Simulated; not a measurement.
# Ni5Lu, r2SCAN: a self-consistent calculation at fixed positions

Program: an electronic-structure code (development build), plane waves with its own PAW datasets. The cell is a known structure type with other elements put in, at an estimated volume. It was generated, and needn't be a real material.

## Input

Lengths are in Å, energies in eV and positions fractional. Keys for the starting density, mixing and convergence are left out.

```yaml
crystal:
  lattice:
    - [4.972937, 0.0, 0.0]
    - [-2.486469, 4.30669, 0.0]
    - [0.0, 0.0, 3.835807]
  atoms:
    - { symbol: Ni, position: [0.3333, 0.6667, 0.0] }
    - { symbol: Ni, position: [0.6666, 0.3333, 0.0] }
    - { symbol: Lu, position: [0.0, 0.0, 0.0] }
    - { symbol: Ni, position: [0.5, 0.0, 0.5] }
    - { symbol: Ni, position: [0.5, 0.5, 0.5] }
    - { symbol: Ni, position: [0.0, 0.5, 0.5] }
kpoints:
  mp_grid: { grid: [4, 4, 5], shift: [0.0, 0.0, 0.5] }
magnetization:
  spin_polarized: false
scf:
  occupations: { method: fermi_dirac }
  lower_state_search: "off"
hamiltonian:
  pseudopotentials: { kind: paw }
  xc: r2scan
basis:
  ecutwfc: 500
```

## Result

- Free energy: -43971.7665 eV per cell, -7328.6278 eV per atom (its zero depends on the PAW datasets)
- Energy extrapolated to zero smearing: -43971.6525 eV per cell
- Valence electrons: 115
- k-points at the start of the run: 21
- Spin: not polarised

Electrons near each atom are the smooth valence density's integral over a sphere (radii in Å: Ni 1.38, Lu 1.40). The spheres may overlap, only waves up to 11 Å⁻¹ are summed, and the values aren't ionic charges.

| Atom | Electrons |
|---|---|
| Ni 1 | 17.88 |
| Ni 2 | 17.88 |
| Lu 3 | 22.79 |
| Ni 4 | 17.87 |
| Ni 5 | 17.87 |
| Ni 6 | 17.87 |

Long-wave Fourier components of the smooth valence density, as its integral over the cell times exp(-iG·r), in electrons:

| h k l | d, Å | Re | Im |
|---|---|---|---|
| 0 1 0 | 4.307 | -10.9 | 0.00 |
| 1 0 0 | 4.307 | -10.9 | 0.00 |
| 1 -1 0 | 4.307 | -10.9 | 0.00 |
| 0 0 1 | 3.836 | 4.41 | 0.00 |
| 0 1 1 | 2.864 | 16.7 | 0.00 |
| 0 1 -1 | 2.864 | 16.7 | 0.00 |
| 1 0 1 | 2.864 | 16.7 | 0.00 |
| 1 0 -1 | 2.864 | 16.7 | 0.00 |
| 1 -1 1 | 2.864 | 16.7 | 0.00 |
| 1 -1 -1 | 2.864 | 16.7 | 0.00 |
| 1 1 0 | 2.486 | 27.3 | 0.01 |
| 1 -2 0 | 2.486 | 27.3 | 0.01 |
| 2 -1 0 | 2.486 | 27.3 | 0.02 |
| 0 2 0 | 2.153 | 35.6 | 0.00 |

This state isn't known to be the ground state.
